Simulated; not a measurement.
# Cr2Fe2O6, r2SCAN: a self-consistent calculation at fixed positions

Program: an electronic-structure code (development build), plane waves with its own PAW datasets. The cell is strained, with displaced atoms. It was generated, and needn't be a real material.

## Input

Lengths are in Å, energies in eV and positions fractional. Keys for the starting density, mixing and convergence are left out.

```yaml
crystal:
  lattice:
    - [2.602356, 4.476647, -0.008628]
    - [-2.594477, 4.472098, -0.000548]
    - [-2.60451, 1.484323, 4.755416]
  atoms:
    - { symbol: Cr, position: [0.379946, 0.299775, 0.045705] }
    - { symbol: Cr, position: [0.620103, 0.747563, 0.907649] }
    - { symbol: Fe, position: [0.144237, 0.728395, 0.449816] }
    - { symbol: Fe, position: [0.869005, 0.281386, 0.557289] }
    - { symbol: O, position: [0.585072, 0.179705, 0.727386] }
    - { symbol: O, position: [0.2922, 0.749388, 0.766354] }
    - { symbol: O, position: [0.952911, 0.514364, 0.742142] }
    - { symbol: O, position: [0.414038, 0.840551, 0.217467] }
    - { symbol: O, position: [0.68032, 0.176321, 0.257703] }
    - { symbol: O, position: [0.070983, 0.511613, 0.233077] }
kpoints:
  mp_grid: { grid: [4, 5, 4], shift: [0.5, 0.5, 0.0] }
magnetization:
  spin_polarized: false
scf:
  occupations: { method: fermi_dirac }
  lower_state_search: "off"
hamiltonian:
  pseudopotentials: { kind: paw }
  xc: r2scan
basis:
  ecutwfc: 500
```

## Result

- Free energy: -19143.3443 eV per cell, -1914.3344 eV per atom (its zero depends on the PAW datasets)
- Energy extrapolated to zero smearing: -19143.1536 eV per cell
- Valence electrons: 96
- k-points at the start of the run: 40
- Spin: not polarised

Electrons near each atom are the smooth valence density's integral over a sphere (radii in Å: Cr 1.40, Fe 1.40, O 0.95). The spheres may overlap, only waves up to 11 Å⁻¹ are summed, and the values aren't ionic charges.

| Atom | Electrons |
|---|---|
| Cr 1 | 14.74 |
| Cr 2 | 13.66 |
| Fe 3 | 15.67 |
| Fe 4 | 15.46 |
| O 5 | 5.67 |
| O 6 | 5.75 |
| O 7 | 5.63 |
| O 8 | 5.61 |
| O 9 | 5.78 |
| O 10 | 5.57 |

Long-wave Fourier components of the smooth valence density, as its integral over the cell times exp(-iG·r), in electrons:

| h k l | d, Å | Re | Im |
|---|---|---|---|
| 0 0 1 | 4.753 | -4.17 | 3.65 |
| 0 1 1 | 4.285 | -0.71 | -1.18 |
| 1 0 0 | 4.285 | -1.76 | -1.86 |
| 1 1 0 | 4.272 | 3.62 | 4.79 |
| 1 0 -1 | 3.810 | -17.4 | -1.65 |
| 0 1 0 | 3.797 | -10.5 | 1.79 |
| 1 1 1 | 3.786 | -13.2 | 0.92 |
| 0 1 2 | 2.794 | -28.5 | -1.51 |
| 1 1 -1 | 2.791 | -32.0 | 2.33 |
| 1 0 1 | 2.788 | -34.8 | -1.93 |
| 1 -1 -1 | 2.598 | 30.0 | 0.98 |
| 2 1 0 | 2.589 | 20.7 | -5.78 |
| 1 2 1 | 2.585 | 26.0 | -7.28 |
| 1 0 -2 | 2.412 | 3.18 | -0.41 |

This state isn't known to be the ground state.
